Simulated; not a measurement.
# Se8Sr4Ge2, PBE: a self-consistent calculation at fixed positions

Program: an electronic-structure code (development build), plane waves with its own PAW datasets. The cell is a slab in vacuum. It was generated, and needn't be a real material.

## Input

Lengths are in Å, energies in eV and positions fractional. Keys for the starting density, mixing and convergence are left out.

```yaml
crystal:
  lattice:
    - [6.259402, 0.0, 0.0]
    - [-2.094211, -5.934057, 0.0]
    - [0.0, 0.0, 18.265664]
  atoms:
    - { symbol: Se, position: [0.654946, 0.210701, 0.251829] }
    - { symbol: Se, position: [0.042142, 0.495983, 0.337362] }
    - { symbol: Se, position: [0.590032, 0.161299, 0.04054] }
    - { symbol: Se, position: [0.089184, 0.552939, 0.537996] }
    - { symbol: Sr, position: [0.6957, 0.340589, 0.432871] }
    - { symbol: Sr, position: [0.340004, 0.666639, 0.164281] }
    - { symbol: Se, position: [0.685394, 0.849761, 0.436662] }
    - { symbol: Se, position: [0.809649, 0.714719, 0.18247] }
    - { symbol: Ge, position: [0.297666, 0.776937, 0.432691] }
    - { symbol: Ge, position: [0.724202, 0.286126, 0.154497] }
    - { symbol: Se, position: [0.228164, 0.095587, 0.43655] }
    - { symbol: Se, position: [0.126154, 0.269187, 0.150731] }
    - { symbol: Sr, position: [0.009961, 0.020212, 0.008223] }
    - { symbol: Sr, position: [0.981631, 0.988389, 0.316432] }
kpoints:
  mp_grid: { grid: [3, 3, 1], shift: [0.5, 0.5, 0.0] }
magnetization:
  spin_polarized: false
scf:
  occupations: { method: fermi_dirac }
  lower_state_search: "off"
hamiltonian:
  pseudopotentials: { kind: paw }
  xc: pbe
basis:
  ecutwfc: 420
```

## Result

- Free energy: -66527.1530 eV per cell, -4751.9395 eV per atom (its zero depends on the PAW datasets)
- Energy extrapolated to zero smearing: -66527.0776 eV per cell
- Valence electrons: 196
- k-points at the start of the run: 5
- Spin: not polarised

Electrons near each atom are the smooth valence density's integral over a sphere (radii in Å: Se 1.40, Sr 1.40, Ge 1.40). The spheres may overlap, only waves up to 11 Å⁻¹ are summed, and the values aren't ionic charges.

| Atom | Electrons |
|---|---|
| Se 1 | 15.72 |
| Se 2 | 15.09 |
| Se 3 | 15.06 |
| Se 4 | 14.90 |
| Sr 5 | 8.14 |
| Sr 6 | 8.20 |
| Se 7 | 15.12 |
| Se 8 | 15.05 |
| Ge 9 | 13.19 |
| Ge 10 | 13.91 |
| Se 11 | 15.31 |
| Se 12 | 15.25 |
| Sr 13 | 7.94 |
| Sr 14 | 8.17 |

Long-wave Fourier components of the smooth valence density, as its integral over the cell times exp(-iG·r), in electrons:

| h k l | d, Å | Re | Im |
|---|---|---|---|
| 0 0 1 | 18.266 | -25.1 | -108 |
| 0 0 2 | 9.133 | 19.6 | -2.98 |
| 0 0 3 | 6.089 | -34.7 | -35.6 |
| 0 1 0 | 5.934 | 5.00 | -18.6 |
| 1 0 0 | 5.903 | 20.5 | 11.9 |
| 0 1 1 | 5.644 | -7.56 | -32.5 |
| 0 1 -1 | 5.644 | 26.7 | -30.6 |
| 1 0 1 | 5.617 | 6.68 | 14.9 |
| 1 0 -1 | 5.617 | -31.6 | 33.1 |
| 1 -1 0 | 5.123 | -32.1 | -0.33 |
| 0 1 2 | 4.976 | -0.90 | 25.5 |
| 0 1 -2 | 4.976 | 35.8 | -7.89 |
| 1 0 2 | 4.957 | 6.34 | -19.7 |
| 1 0 -2 | 4.957 | -18.8 | -22.7 |

This state isn't known to be the ground state.
